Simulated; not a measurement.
# Ga4Ca, PBE with spin-orbit coupling: a self-consistent calculation at fixed positions

Program: an electronic-structure code (development build), plane waves with its own PAW datasets. The cell is a known structure type with other elements put in, then strained and with its atoms displaced. It was generated, and needn't be a real material.

## Input

Lengths are in Å, energies in eV and positions fractional. Keys for the starting density, mixing and convergence are left out.

```yaml
crystal:
  lattice:
    - [-0.101908, 4.343464, 0.065532]
    - [4.290133, -0.101908, 0.04096]
    - [2.039845, 2.033955, -5.637572]
  atoms:
    - { symbol: Ga, position: [0.412284, 0.442209, 0.197714] }
    - { symbol: Ga, position: [0.726322, 0.640294, 0.738238] }
    - { symbol: Ca, position: [0.921355, 0.02239, 0.018334] }
    - { symbol: Ga, position: [0.753488, 0.259283, 0.490259] }
    - { symbol: Ga, position: [0.298882, 0.651177, 0.466819] }
kpoints:
  mp_grid: { grid: [5, 5, 3], shift: [0.0, 0.0, 0.0] }
magnetization:
  noncollinear: true
  spin_orbit: true
scf:
  occupations: { method: cold, width: 0.0737 }
hamiltonian:
  pseudopotentials: { kind: paw_fr }
  xc: pbe
basis:
  ecutwfc: 420
```

## Result

- Free energy: -16949.6702 eV per cell, -3389.9340 eV per atom (its zero depends on the PAW datasets)
- Energy extrapolated to zero smearing: -16949.6706 eV per cell
- Valence electrons: 62
- k-points at the start of the run: 38
- Spin: spinor wavefunctions, with every site's spin moment under 0.01 μB

Electrons near each atom are the smooth valence density's integral over a sphere (radii in Å: Ga 1.40, Ca 1.40). The spheres may overlap, only waves up to 11 Å⁻¹ are summed, and the values aren't ionic charges.

| Atom | Electrons |
|---|---|
| Ga 1 | 12.35 |
| Ga 2 | 12.14 |
| Ca 3 | 8.41 |
| Ga 4 | 12.06 |
| Ga 5 | 12.33 |

Long-wave Fourier components of the smooth valence density, as its integral over the cell times exp(-iG·r), in electrons:

| h k l | d, Å | Re | Im |
|---|---|---|---|
| 0 0 1 | 5.688 | -11.9 | -3.46 |
| 1 0 0 | 4.096 | -7.36 | 8.72 |
| 0 1 0 | 4.038 | -16.3 | 1.45 |
| 1 0 1 | 4.012 | -10.4 | 6.90 |
| 0 1 1 | 3.984 | 0.04 | 2.45 |
| 1 -1 0 | 3.124 | 6.83 | 7.52 |
| 1 1 1 | 2.979 | 4.10 | -11.5 |
| 1 0 -1 | 2.900 | 19.0 | -6.04 |
| 0 1 -1 | 2.869 | 17.5 | -3.20 |
| 0 0 2 | 2.844 | 6.19 | -3.29 |
| 1 0 2 | 2.812 | 10.9 | 1.22 |
| 0 1 2 | 2.812 | 9.04 | -4.67 |
| 1 -1 -1 | 2.747 | 12.2 | -3.01 |
| 1 -1 1 | 2.730 | 27.6 | -2.09 |

This state isn't known to be the ground state.
